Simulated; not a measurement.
# Ba2Cu2Sb2O2, PBE +U: a self-consistent calculation at fixed positions

Program: an electronic-structure code (development build), plane waves with its own PAW datasets. The cell is a known structure type with other elements put in, at an estimated volume. It was generated, and needn't be a real material.

## Input

Lengths are in Å, energies in eV and positions fractional. Keys for the starting density, mixing and convergence are left out.

```yaml
crystal:
  lattice:
    - [4.37110776, 0.0, 0.0]
    - [0.0, 4.37110776, 0.0]
    - [0.0, 0.0, 9.29738549]
  atoms:
    - { symbol: Ba, position: [0.25, 0.25, 0.35865] }
    - { symbol: Ba, position: [0.75, 0.75, 0.64135] }
    - { symbol: Cu, position: [0.25, 0.75, 0.0] }
    - { symbol: Cu, position: [0.75, 0.25, 0.0] }
    - { symbol: Sb, position: [0.25, 0.25, 0.81486] }
    - { symbol: Sb, position: [0.75, 0.75, 0.18514] }
    - { symbol: O, position: [0.25, 0.75, 0.5] }
    - { symbol: O, position: [0.75, 0.25, 0.5] }
kpoints:
  mp_grid: { grid: [4, 4, 2], shift: [0.0, 0.0, 0.5] }
magnetization:
  spin_polarized: true
scf:
  occupations: { method: fermi_dirac }
hamiltonian:
  pseudopotentials: { kind: paw }
  xc: pbe
  hubbard:
    projectors: all-electron-ortho-atomic
    sites:
      - { species: Cu, l: d, u_eff: 3.65 }
      - { species: O, l: p, u_eff: 1.52 }
    v: [{ species: [Cu, O], l: [d, p], v: 1.15, r_cut: 5.578 }]
basis:
  ecutwfc: 420
```

## Result

- Free energy: -39253.8623 eV per cell, -4906.7328 eV per atom (its zero depends on the PAW datasets)
- Energy extrapolated to zero smearing: -39253.7587 eV per cell
- Valence electrons: 100
- k-points at the start of the run: 6
- Spin: collinear, with every site's spin moment under 0.01 μB

Electrons near each atom are the smooth valence density's integral over a sphere (radii in Å: Ba 1.40, Cu 1.40, Sb 1.40, O 0.95). The spheres may overlap, only waves up to 11 Å⁻¹ are summed, and the values aren't ionic charges.

| Atom | Electrons |
|---|---|
| Ba 1 | 7.45 |
| Ba 2 | 7.45 |
| Cu 3 | 18.34 |
| Cu 4 | 18.34 |
| Sb 5 | 12.96 |
| Sb 6 | 12.96 |
| O 7 | 5.56 |
| O 8 | 5.56 |

Long-wave Fourier components of the smooth valence density, as its integral over the cell times exp(-iG·r), in electrons:

| h k l | d, Å | Re | Im |
|---|---|---|---|
| 0 0 1 | 9.297 | 24.9 | 0.00 |
| 0 0 2 | 4.649 | 26.3 | 0.00 |
| 0 1 1 | 3.956 | 11.5 | 0.00 |
| 0 1 -1 | 3.956 | -11.5 | 0.00 |
| 1 0 1 | 3.956 | 11.5 | 0.00 |
| 1 0 -1 | 3.956 | -11.5 | 0.00 |
| 0 1 2 | 3.184 | 21.0 | 0.00 |
| 0 1 -2 | 3.184 | -21.0 | 0.00 |
| 1 0 2 | 3.184 | 21.0 | 0.00 |
| 1 0 -2 | 3.184 | -21.0 | 0.00 |
| 0 0 3 | 3.099 | 9.65 | 0.00 |
| 1 1 0 | 3.091 | 13.5 | 0.00 |
| 1 -1 0 | 3.091 | -13.5 | 0.00 |
| 1 1 1 | 2.933 | 17.1 | 0.00 |

This state isn't known to be the ground state.
